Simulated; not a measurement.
# Pd5ZnSe, a composed functional: a self-consistent calculation at fixed positions

Program: an electronic-structure code (development build), plane waves with its own PAW datasets. The cell is strained, with displaced atoms. It was generated, and needn't be a real material.

## Input

Lengths are in Å, energies in eV and positions fractional. Keys for the starting density, mixing and convergence are left out.

```yaml
crystal:
  lattice:
    - [3.875623, 0.003639, 0.008668]
    - [0.003639, 3.866159, -0.001094]
    - [0.015224, -0.001921, 6.79564]
  atoms:
    - { symbol: Pd, position: [0.485865, 0.997963, 0.731599] }
    - { symbol: Pd, position: [0.997661, 0.479753, 0.723096] }
    - { symbol: Pd, position: [0.505836, 0.973156, 0.279934] }
    - { symbol: Pd, position: [0.993666, 0.503304, 0.274772] }
    - { symbol: Pd, position: [0.020526, 0.007247, 0.997971] }
    - { symbol: Zn, position: [0.476835, 0.481056, 0.998181] }
    - { symbol: Se, position: [0.018713, 0.01456, 0.49614] }
kpoints:
  mp_grid: { grid: [5, 5, 3], shift: [0.5, 0.5, 0.5] }
magnetization:
  spin_polarized: false
scf:
  occupations: { method: cold, width: 0.0342 }
  lower_state_search: "off"
hamiltonian:
  pseudopotentials: { kind: paw }
  xc: { exchange: { rpw86: 0.4, b88: 0.6 }, correlation: pbe }
basis:
  ecutwfc: 420
```

## Result

- Free energy: -43833.5754 eV per cell, -6261.9393 eV per atom (its zero depends on the PAW datasets)
- Energy extrapolated to zero smearing: -43833.5754 eV per cell
- Valence electrons: 118
- k-points at the start of the run: 38
- Spin: not polarised

Electrons near each atom are the smooth valence density's integral over a sphere (radii in Å: Pd 1.40, Zn 1.40, Se 1.40). The spheres may overlap, only waves up to 11 Å⁻¹ are summed, and the values aren't ionic charges.

| Atom | Electrons |
|---|---|
| Pd 1 | 17.59 |
| Pd 2 | 17.58 |
| Pd 3 | 17.58 |
| Pd 4 | 17.58 |
| Pd 5 | 17.51 |
| Zn 6 | 11.53 |
| Se 7 | 15.69 |

Long-wave Fourier components of the smooth valence density, as its integral over the cell times exp(-iG·r), in electrons:

| h k l | d, Å | Re | Im |
|---|---|---|---|
| 0 0 1 | 6.796 | 2.63 | 0.13 |
| 1 0 0 | 3.876 | 16.5 | -4.59 |
| 0 1 0 | 3.866 | 16.4 | -1.88 |
| 0 0 2 | 3.398 | -15.0 | 2.54 |
| 1 0 1 | 3.373 | -6.12 | -1.98 |
| 0 1 -1 | 3.361 | -11.2 | -1.00 |
| 1 0 -1 | 3.360 | -9.90 | -1.31 |
| 0 1 1 | 3.360 | -3.66 | -0.55 |
| 1 1 0 | 2.740 | -14.6 | -6.16 |
| 1 -1 0 | 2.735 | -13.8 | 0.98 |
| 1 0 2 | 2.561 | 11.8 | -4.65 |
| 0 1 -2 | 2.553 | 13.1 | -5.04 |
| 0 1 2 | 2.551 | 11.0 | -0.80 |
| 1 0 -2 | 2.549 | 12.3 | -2.40 |

This state isn't known to be the ground state.
